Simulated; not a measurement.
# SnW, r2SCAN: a self-consistent calculation at fixed positions

Program: an electronic-structure code (development build), plane waves with its own PAW datasets. The cell is a known structure type with other elements put in, then strained and with its atoms displaced. It was generated, and needn't be a real material.

## Input

Lengths are in Å, energies in eV and positions fractional. Keys for the starting density, mixing and convergence are left out.

```yaml
crystal:
  lattice:
    - [-0.003539, 3.836525, -0.001202]
    - [3.845689, -0.003539, -0.002845]
    - [1.923289, 1.917429, -2.984964]
  atoms:
    - { symbol: Sn, position: [0.919888, 0.981994, 0.148757] }
    - { symbol: W, position: [0.372989, 0.436065, 0.100106] }
kpoints:
  mp_grid: { grid: [6, 6, 6], shift: [0.5, 0.0, 0.5] }
magnetization:
  spin_polarized: false
scf:
  occupations: { method: fermi_dirac }
  lower_state_search: "off"
hamiltonian:
  pseudopotentials: { kind: paw }
  xc: r2scan
basis:
  ecutwfc: 500
```

## Result

- Free energy: -16431.6801 eV per cell, -8215.8400 eV per atom (its zero depends on the PAW datasets)
- Energy extrapolated to zero smearing: -16431.6334 eV per cell
- Valence electrons: 28
- k-points at the start of the run: 108
- Spin: not polarised

Electrons near each atom are the smooth valence density's integral over a sphere (radii in Å: Sn 1.40, W 1.40). The spheres may overlap, only waves up to 11 Å⁻¹ are summed, and the values aren't ionic charges.

| Atom | Electrons |
|---|---|
| Sn 1 | 12.71 |
| W 2 | 12.40 |

Long-wave Fourier components of the smooth valence density, as its integral over the cell times exp(-iG·r), in electrons:

| h k l | d, Å | Re | Im |
|---|---|---|---|
| 0 1 1 | 3.235 | -1.84 | -4.66 |
| 0 1 0 | 3.230 | 1.36 | -2.16 |
| 1 0 1 | 3.228 | 0.07 | -5.04 |
| 1 0 0 | 3.226 | 2.11 | -1.51 |
| 0 0 1 | 2.983 | 10.7 | -10.8 |
| 1 -1 0 | 2.719 | 12.8 | 5.31 |
| 1 1 1 | 2.714 | 12.3 | 1.18 |
| 1 -1 -1 | 2.010 | 3.36 | 8.52 |
| 1 1 2 | 2.009 | 5.63 | -5.23 |
| 1 -1 1 | 2.009 | 8.39 | -3.64 |
| 1 1 0 | 2.006 | 5.70 | 6.66 |
| 0 2 1 | 1.923 | 7.25 | -2.58 |
| 2 0 1 | 1.918 | 6.90 | 3.27 |
| 0 1 2 | 1.768 | -2.83 | -1.97 |

This state isn't known to be the ground state.
